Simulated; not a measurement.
# VAl8N9, r2SCAN: a self-consistent calculation at fixed positions

Program: an electronic-structure code (development build), plane waves with its own PAW datasets. The cell is a slab in vacuum. It was generated, and needn't be a real material.

## Input

Lengths are in Å, energies in eV and positions fractional. Keys for the starting density, mixing and convergence are left out.

```yaml
crystal:
  lattice:
    - [9.48710366, 0.0, 0.0]
    - [-4.74355183, 8.21607278, 0.0]
    - [0.0, 0.0, 12.0]
  atoms:
    - { symbol: V, position: [0.0, 0.0, 0.5], spin: 2.0 }
    - { symbol: Al, position: [0.0, 0.333333333, 0.5] }
    - { symbol: Al, position: [0.0, 0.666666667, 0.5] }
    - { symbol: Al, position: [0.333333333, 0.0, 0.5] }
    - { symbol: Al, position: [0.333333333, 0.333333333, 0.5] }
    - { symbol: Al, position: [0.333333333, 0.666666667, 0.5] }
    - { symbol: Al, position: [0.666666667, 0.0, 0.5] }
    - { symbol: Al, position: [0.666666667, 0.333333333, 0.5] }
    - { symbol: Al, position: [0.666666667, 0.666666667, 0.5] }
    - { symbol: "N", position: [0.113929314, 0.227858628, 0.5] }
    - { symbol: "N", position: [0.111111111, 0.555555556, 0.5] }
    - { symbol: "N", position: [0.113929314, 0.886070686, 0.5] }
    - { symbol: "N", position: [0.444444444, 0.222222222, 0.5] }
    - { symbol: "N", position: [0.444444444, 0.555555556, 0.5] }
    - { symbol: "N", position: [0.444444444, 0.888888889, 0.5] }
    - { symbol: "N", position: [0.777777778, 0.222222222, 0.5] }
    - { symbol: "N", position: [0.777777778, 0.555555556, 0.5] }
    - { symbol: "N", position: [0.772141372, 0.886070686, 0.5] }
kpoints:
  mp_grid: { grid: [3, 3, 1], shift: [0.0, 0.0, 0.0] }
magnetization:
  spin_polarized: true
scf:
  occupations: { method: fermi_dirac }
hamiltonian:
  pseudopotentials: { kind: paw }
  xc: r2scan
basis:
  ecutwfc: 500
```

## Result

- Free energy: -10720.0977 eV per cell, -595.5610 eV per atom (its zero depends on the PAW datasets)
- Energy extrapolated to zero smearing: -10720.0907 eV per cell
- Valence electrons: 82
- k-points at the start of the run: 5 (the crystal's symmetry wasn't imposed)
- Spin: collinear
- Total spin moment of the cell: about 2.0 μB

Electrons near each atom are the smooth valence density's integral over a sphere (radii in Å: V 1.40, Al 1.40, N 1.02). The spheres may overlap, only waves up to 11 Å⁻¹ are summed, and the values aren't ionic charges. The spin moments are the program's own, from other spheres that don't overlap.

| Atom | Electrons | Spin moment, μB |
|---|---|---|
| V 1 | 12.86 | 1.27 |
| Al 2 | 3.26 | 0.00 |
| Al 3 | 3.27 | 0.00 |
| Al 4 | 3.26 | 0.00 |
| Al 5 | 3.26 | 0.00 |
| Al 6 | 3.21 | 0.00 |
| Al 7 | 3.26 | 0.00 |
| Al 8 | 3.21 | 0.00 |
| Al 9 | 3.27 | 0.00 |
| N 10 | 5.12 | -0.06 |
| N 11 | 5.10 | 0.00 |
| N 12 | 5.13 | -0.03 |
| N 13 | 5.10 | 0.00 |
| N 14 | 5.10 | 0.00 |
| N 15 | 5.10 | 0.00 |
| N 16 | 5.10 | 0.00 |
| N 17 | 5.10 | 0.00 |
| N 18 | 5.13 | -0.03 |

Long-wave Fourier components of the smooth valence density, as its integral over the cell times exp(-iG·r), in electrons:

| h k l | d, Å | Re | Im |
|---|---|---|---|
| 0 0 1 | 12.000 | -78.4 | 0.00 |
| 0 1 0 | 8.216 | 9.44 | 0.15 |
| 1 0 0 | 8.216 | 9.42 | -0.09 |
| 1 -1 0 | 8.216 | 9.42 | 0.09 |
| 0 1 1 | 6.779 | -9.25 | -0.14 |
| 0 1 -1 | 6.779 | -9.25 | -0.14 |
| 1 0 1 | 6.779 | -9.23 | 0.09 |
| 1 0 -1 | 6.779 | -9.23 | 0.09 |
| 1 -1 1 | 6.779 | -9.23 | -0.09 |
| 1 -1 -1 | 6.779 | -9.23 | -0.09 |
| 0 0 2 | 6.000 | 68.9 | 0.00 |
| 0 1 2 | 4.846 | 8.73 | 0.11 |
| 0 1 -2 | 4.846 | 8.73 | 0.11 |
| 1 0 2 | 4.846 | 8.73 | -0.10 |

This state isn't known to be the ground state.
